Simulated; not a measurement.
# Ag2N2Mn6, PBE: a self-consistent calculation at fixed positions

Program: an electronic-structure code (development build), plane waves with its own PAW datasets. The cell is strained, with displaced atoms. It was generated, and needn't be a real material.

## Input

Lengths are in Å, energies in eV and positions fractional. Keys for the starting density, mixing and convergence are left out.

```yaml
crystal:
  lattice:
    - [7.949405, -0.095922, -0.212554]
    - [-0.047961, 3.962754, 0.020096]
    - [-0.106277, 0.020096, 3.946692]
  atoms:
    - { symbol: Ag, position: [0.984812, 0.960255, 0.944711] }
    - { symbol: Ag, position: [0.475444, 0.882144, 0.064744] }
    - { symbol: "N", position: [0.251003, 0.466618, 0.478958] }
    - { symbol: "N", position: [0.739731, 0.485607, 0.475021] }
    - { symbol: Mn, position: [0.993649, 0.488839, 0.485591] }
    - { symbol: Mn, position: [0.509512, 0.470726, 0.493527] }
    - { symbol: Mn, position: [0.248626, 0.971819, 0.534902] }
    - { symbol: Mn, position: [0.735729, 0.955694, 0.506299] }
    - { symbol: Mn, position: [0.268139, 0.45494, 0.957224] }
    - { symbol: Mn, position: [0.753008, 0.471467, 0.028258] }
kpoints:
  mp_grid: { grid: [3, 5, 5], shift: [0.0, 0.5, 0.5] }
magnetization:
  spin_polarized: false
scf:
  occupations: { method: fermi_dirac }
  lower_state_search: "off"
hamiltonian:
  pseudopotentials: { kind: paw }
  xc: pbe
basis:
  ecutwfc: 420
```

## Result

- Free energy: -39338.4985 eV per cell, -3933.8499 eV per atom (its zero depends on the PAW datasets)
- Energy extrapolated to zero smearing: -39338.2098 eV per cell
- Valence electrons: 138
- k-points at the start of the run: 38
- Spin: not polarised

Electrons near each atom are the smooth valence density's integral over a sphere (radii in Å: Ag 1.40, N 1.02, Mn 1.40). The spheres may overlap, only waves up to 11 Å⁻¹ are summed, and the values aren't ionic charges.

| Atom | Electrons |
|---|---|
| Ag 1 | 18.25 |
| Ag 2 | 18.43 |
| N 3 | 5.03 |
| N 4 | 5.23 |
| Mn 5 | 14.68 |
| Mn 6 | 15.14 |
| Mn 7 | 14.82 |
| Mn 8 | 14.91 |
| Mn 9 | 15.00 |
| Mn 10 | 15.04 |

Long-wave Fourier components of the smooth valence density, as its integral over the cell times exp(-iG·r), in electrons:

| h k l | d, Å | Re | Im |
|---|---|---|---|
| 1 0 0 | 7.939 | -2.67 | 0.39 |
| 2 0 0 | 3.970 | -2.58 | 7.22 |
| 0 1 0 | 3.962 | -6.04 | 9.45 |
| 0 0 1 | 3.942 | -4.32 | 0.65 |
| 1 0 -1 | 3.609 | -5.43 | -11.2 |
| 1 -1 0 | 3.579 | 5.01 | 2.41 |
| 1 1 0 | 3.512 | 2.12 | -6.62 |
| 1 0 1 | 3.458 | 6.50 | 7.44 |
| 2 0 -1 | 2.875 | 8.27 | 15.3 |
| 2 -1 0 | 2.838 | 8.28 | -7.90 |
| 0 1 1 | 2.807 | 8.65 | 9.13 |
| 0 1 -1 | 2.782 | 4.87 | 0.33 |
| 2 1 0 | 2.771 | 4.12 | 10.1 |
| 2 0 1 | 2.725 | 8.17 | 6.33 |

This state isn't known to be the ground state.
